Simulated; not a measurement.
# MnHoO2, LDA with spin-orbit coupling: a self-consistent calculation at fixed positions

Program: an electronic-structure code (development build), plane waves with its own PAW datasets. The cell is a known structure type with other elements put in, at an estimated volume. It was generated, and needn't be a real material.

## Input

Lengths are in Å, energies in eV and positions fractional. Keys for the starting density, mixing and convergence are left out.

```yaml
crystal:
  lattice:
    - [1.837709, 3.183001, 0.0]
    - [-1.837709, 3.183001, 0.0]
    - [0.0, -2.122, 5.583372]
  atoms:
    - { symbol: Mn, position: [0.0, 0.0, 0.0], spin: 4.5, spin_axis: [1.0, 0.0, 0.0] }
    - { symbol: Ho, position: [0.5, 0.5, 0.5], spin: 4, spin_axis: [-0.5, 0.86602, 0.0] }
    - { symbol: O, position: [0.108, 0.108, 0.324] }
    - { symbol: O, position: [0.892, 0.892, 0.676] }
kpoints:
  mp_grid: { grid: [6, 6, 3], shift: [0.5, 0.5, 0.0] }
magnetization:
  noncollinear: true
  spin_orbit: true
scf:
  occupations: { method: fermi_dirac, width: 0.0283 }
hamiltonian:
  pseudopotentials: { kind: paw_fr }
  xc: lda
basis:
  ecutwfc: 420
```

## Result

- Free energy: -16067.8964 eV per cell, -4016.9741 eV per atom (its zero depends on the PAW datasets)
- Energy extrapolated to zero smearing: -16067.8904 eV per cell
- Valence electrons: 48
- k-points at the start of the run: 54
- Spin: spinor wavefunctions
- Total spin moment of the cell: about (0.4, -0.2, 0.1) μB

Electrons near each atom are the smooth valence density's integral over a sphere (radii in Å: Mn 1.40, Ho 1.40, O 0.95). The spheres may overlap, only waves up to 11 Å⁻¹ are summed, and the values aren't ionic charges. The spin moments are the program's own, under a smooth weight round each atom that overlaps its neighbours', so an atom can show some of a neighbour's spin and they needn't add up to the total.

| Atom | Electrons | Spin moment (x, y, z), μB |
|---|---|---|
| Mn 1 | 14.86 | 2.82, -1.81, 0.88 |
| Ho 2 | 18.93 | -2.75, 1.80, -0.90 |
| O 3 | 5.72 | 0.20, -0.13, 0.06 |
| O 4 | 5.72 | 0.20, -0.13, 0.06 |

Long-wave Fourier components of the smooth valence density, as its integral over the cell times exp(-iG·r), in electrons:

| h k l | d, Å | Re | Im |
|---|---|---|---|
| 0 0 1 | 5.583 | -9.74 | 0.00 |
| 0 1 0 | 3.127 | 3.88 | 0.00 |
| 1 0 0 | 3.127 | 3.88 | 0.00 |
| 1 1 -1 | 3.127 | 3.89 | 0.00 |
| 0 1 -1 | 2.975 | 25.6 | 0.00 |
| 1 0 -1 | 2.975 | 25.6 | 0.00 |
| 1 1 0 | 2.975 | 25.6 | 0.00 |
| 0 0 2 | 2.792 | 17.7 | 0.00 |
| 0 1 1 | 2.534 | 13.9 | 0.00 |
| 1 0 1 | 2.534 | 13.9 | 0.00 |
| 1 1 -2 | 2.534 | 13.9 | 0.00 |
| 0 1 -2 | 2.308 | -9.38 | 0.00 |
| 1 0 -2 | 2.308 | -9.37 | 0.00 |
| 1 1 1 | 2.308 | -9.37 | 0.00 |

This state isn't known to be the ground state. An open f shell has many self-consistent states, and a run often ends in a higher one.
